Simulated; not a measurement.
# Cu2CaS2, a composed functional: a self-consistent calculation at fixed positions

Program: an electronic-structure code (development build), plane waves with its own PAW datasets. The cell is strained, with displaced atoms. It was generated, and needn't be a real material.

## Input

Lengths are in Å, energies in eV and positions fractional. Keys for the starting density, mixing and convergence are left out.

```yaml
crystal:
  lattice:
    - [1.986388, 3.443505, 0.035353]
    - [-1.90266, 3.395165, 0.013248]
    - [0.036596, 0.046456, 6.637095]
  atoms:
    - { symbol: Cu, position: [0.343664, 0.34615, 0.349855], spin: 1.0 }
    - { symbol: Cu, position: [0.689177, 0.670457, 0.646461], spin: 1.0 }
    - { symbol: Ca, position: [0.065933, 0.996647, 0.992041] }
    - { symbol: S, position: [0.382372, 0.296156, 0.693902] }
    - { symbol: S, position: [0.710152, 0.61485, 0.258573] }
kpoints:
  mp_grid: { grid: [3, 3, 2], shift: [0, 0, 0] }
magnetization:
  spin_polarized: true
scf:
  occupations: { method: fermi_dirac }
hamiltonian:
  pseudopotentials: { kind: paw }
  xc:
    exchange: pbe
    correlation: pbe
    exx: [{ coeff: 0.27, omega: 0.467 }, { coeff: 0.104 }]
basis:
  ecutwfc: 420
```

## Result

The hybrid ran on the mesh above. Its free energy and density were then corrected to a 5×5×3 mesh, by adding the change that a PBE run showed between the two meshes.

- Free energy: -16876.3022 eV per cell, -3375.2604 eV per atom (its zero depends on the PAW datasets)
- Valence electrons: 60
- k-points at the start of the run: 10
- Spin: collinear, with every site's spin moment under 0.01 μB

Electrons near each atom are the smooth valence density's integral over a sphere (radii in Å: Cu 1.40, Ca 1.40, S 1.32). The spheres may overlap, only waves up to 11 Å⁻¹ are summed, and the values aren't ionic charges.

| Atom | Electrons |
|---|---|
| Cu 1 | 18.81 |
| Cu 2 | 18.84 |
| Ca 3 | 8.43 |
| S 4 | 5.62 |
| S 5 | 5.53 |

Long-wave Fourier components of the smooth valence density, as its integral over the cell times exp(-iG·r), in electrons:

| h k l | d, Å | Re | Im |
|---|---|---|---|
| 0 0 1 | 6.636 | -14.8 | -0.14 |
| 1 1 0 | 3.418 | -12.7 | 0.05 |
| 1 0 0 | 3.416 | -11.8 | -0.04 |
| 0 1 0 | 3.345 | -13.2 | 0.04 |
| 0 0 2 | 3.318 | -8.36 | -1.30 |
| 1 0 1 | 3.058 | -2.29 | -1.57 |
| 1 1 1 | 3.056 | 30.0 | -6.78 |
| 1 1 -1 | 3.022 | -1.07 | -1.37 |
| 1 0 -1 | 3.017 | 30.2 | -4.10 |
| 0 1 -1 | 2.990 | 30.8 | -2.53 |
| 0 1 1 | 2.984 | -0.90 | 2.90 |
| 1 0 2 | 2.400 | 30.4 | -3.43 |
| 1 1 2 | 2.398 | -10.9 | 1.71 |
| 1 1 -2 | 2.365 | 28.8 | -6.62 |

This state isn't known to be the ground state.
